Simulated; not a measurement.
# Gd2Ag2Ga2, PBE: a self-consistent calculation at fixed positions

Program: an electronic-structure code (development build), plane waves with its own PAW datasets. The cell is a known structure type with other elements put in, then strained and with its atoms displaced. It was generated, and needn't be a real material.

## Input

Lengths are in Å, energies in eV and positions fractional. Keys for the starting density, mixing and convergence are left out.

```yaml
crystal:
  lattice:
    - [2.149586, 3.742288, -0.198988]
    - [-2.306344, 3.832793, -0.18833]
    - [-0.018085, -0.379445, 7.642849]
  atoms:
    - { symbol: Gd, position: [0.997628, 0.992607, 0.253215] }
    - { symbol: Gd, position: [0.007193, 0.013471, 0.737108] }
    - { symbol: Ag, position: [0.330718, 0.286554, 0.011348] }
    - { symbol: Ag, position: [0.698136, 0.627085, 0.503061] }
    - { symbol: Ga, position: [0.312026, 0.356908, 0.45015] }
    - { symbol: Ga, position: [0.671847, 0.656761, 0.931916] }
kpoints:
  mp_grid: { grid: [5, 5, 3], shift: [0.5, 0.0, 0.5] }
magnetization:
  spin_polarized: false
scf:
  occupations: { method: fermi_dirac }
  lower_state_search: "off"
hamiltonian:
  pseudopotentials: { kind: paw }
  xc: pbe
basis:
  ecutwfc: 420
```

## Result

- Free energy: -41399.5102 eV per cell, -6899.9184 eV per atom (its zero depends on the PAW datasets)
- Energy extrapolated to zero smearing: -41398.6680 eV per cell
- Valence electrons: 100
- k-points at the start of the run: 38
- Spin: not polarised

Electrons near each atom are the smooth valence density's integral over a sphere (radii in Å: Gd 1.40, Ag 1.40, Ga 1.40). The spheres may overlap, only waves up to 11 Å⁻¹ are summed, and the values aren't ionic charges.

| Atom | Electrons |
|---|---|
| Gd 1 | 15.85 |
| Gd 2 | 15.88 |
| Ag 3 | 18.24 |
| Ag 4 | 18.31 |
| Ga 5 | 12.29 |
| Ga 6 | 12.16 |

Long-wave Fourier components of the smooth valence density, as its integral over the cell times exp(-iG·r), in electrons:

| h k l | d, Å | Re | Im |
|---|---|---|---|
| 0 0 1 | 7.613 | -2.19 | 0.33 |
| 0 1 0 | 3.906 | -0.46 | -3.81 |
| 0 0 2 | 3.807 | 19.1 | 9.65 |
| 1 1 0 | 3.771 | -2.40 | -4.13 |
| 1 0 0 | 3.767 | 4.50 | 0.22 |
| 0 1 -1 | 3.541 | 11.7 | -8.34 |
| 1 1 -1 | 3.523 | -14.3 | 5.75 |
| 1 0 -1 | 3.455 | 2.67 | -8.26 |
| 0 1 1 | 3.413 | 0.81 | -8.92 |
| 1 0 1 | 3.302 | -10.7 | -8.80 |
| 1 1 1 | 3.251 | 4.45 | 5.47 |
| 1 1 -2 | 2.825 | -42.0 | 4.46 |
| 0 1 -2 | 2.790 | -35.1 | 3.92 |
| 1 0 -2 | 2.757 | -31.9 | 5.00 |

This state isn't known to be the ground state.
